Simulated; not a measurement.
# CrCo, LDA: a self-consistent calculation at fixed positions

Program: an electronic-structure code (development build), plane waves with its own PAW datasets. The cell is a known structure type with other elements put in, at an estimated volume. It was generated, and needn't be a real material.

## Input

Lengths are in Å, energies in eV and positions fractional. Keys for the starting density, mixing and convergence are left out.

```yaml
crystal:
  lattice:
    - [2.58209366, 0.0, 0.0]
    - [0.0, 2.58209366, 0.0]
    - [0.0, 0.0, 3.65163188]
  atoms:
    - { symbol: Cr, position: [0.0, 0.0, 0.0], spin: 2.68, spin_axis: [-0.69376, -0.2318, 0.68188] }
    - { symbol: Co, position: [0.5, 0.5, 0.5], spin: 2.68, spin_axis: [-0.35932, -0.29847, 0.8842] }
kpoints:
  mp_grid: { grid: [7, 7, 5], shift: [0.5, 0.5, 0.0] }
magnetization:
  noncollinear: true
  spin_orbit: false
scf:
  occupations: { method: gaussian, width: 0.1091 }
hamiltonian:
  pseudopotentials: { kind: paw }
  xc: lda
basis:
  ecutwfc: 420
```

## Result

The moments were held by a constraint that the input above leaves out: spin_locking {"lock_directions": true}.

- Free energy: -8385.3398 eV per cell, -4192.6699 eV per atom (its zero depends on the PAW datasets)
- Energy extrapolated to zero smearing: -8385.3311 eV per cell
- Valence electrons: 31
- k-points at the start of the run: 30
- Spin: spinor wavefunctions, with every site's spin moment under 0.01 μB

Electrons near each atom are the smooth valence density's integral over a sphere (radii in Å: Cr 1.40, Co 1.39). The spheres may overlap, only waves up to 11 Å⁻¹ are summed, and the values aren't ionic charges.

| Atom | Electrons |
|---|---|
| Cr 1 | 13.69 |
| Co 2 | 16.89 |

Long-wave Fourier components of the smooth valence density, as the integral over the cell of the density times exp(-iG·r), in electrons:

| h k l | d, Å | Re | Im |
|---|---|---|---|
| 0 0 1 | 3.652 | -3.23 | 0.00 |
| 0 1 0 | 2.582 | -3.20 | 0.00 |
| 1 0 0 | 2.582 | -3.20 | 0.00 |
| 0 1 1 | 2.108 | 16.8 | 0.00 |
| 0 1 -1 | 2.108 | 16.8 | 0.00 |
| 1 0 1 | 2.108 | 16.8 | 0.00 |
| 1 0 -1 | 2.108 | 16.8 | 0.00 |
| 0 0 2 | 1.826 | 14.6 | 0.00 |
| 1 1 0 | 1.826 | 14.6 | 0.00 |
| 1 -1 0 | 1.826 | 14.6 | 0.00 |
| 1 1 1 | 1.633 | -2.74 | 0.00 |
| 1 1 -1 | 1.633 | -2.74 | 0.00 |
| 1 -1 1 | 1.633 | -2.74 | 0.00 |
| 1 -1 -1 | 1.633 | -2.74 | 0.00 |
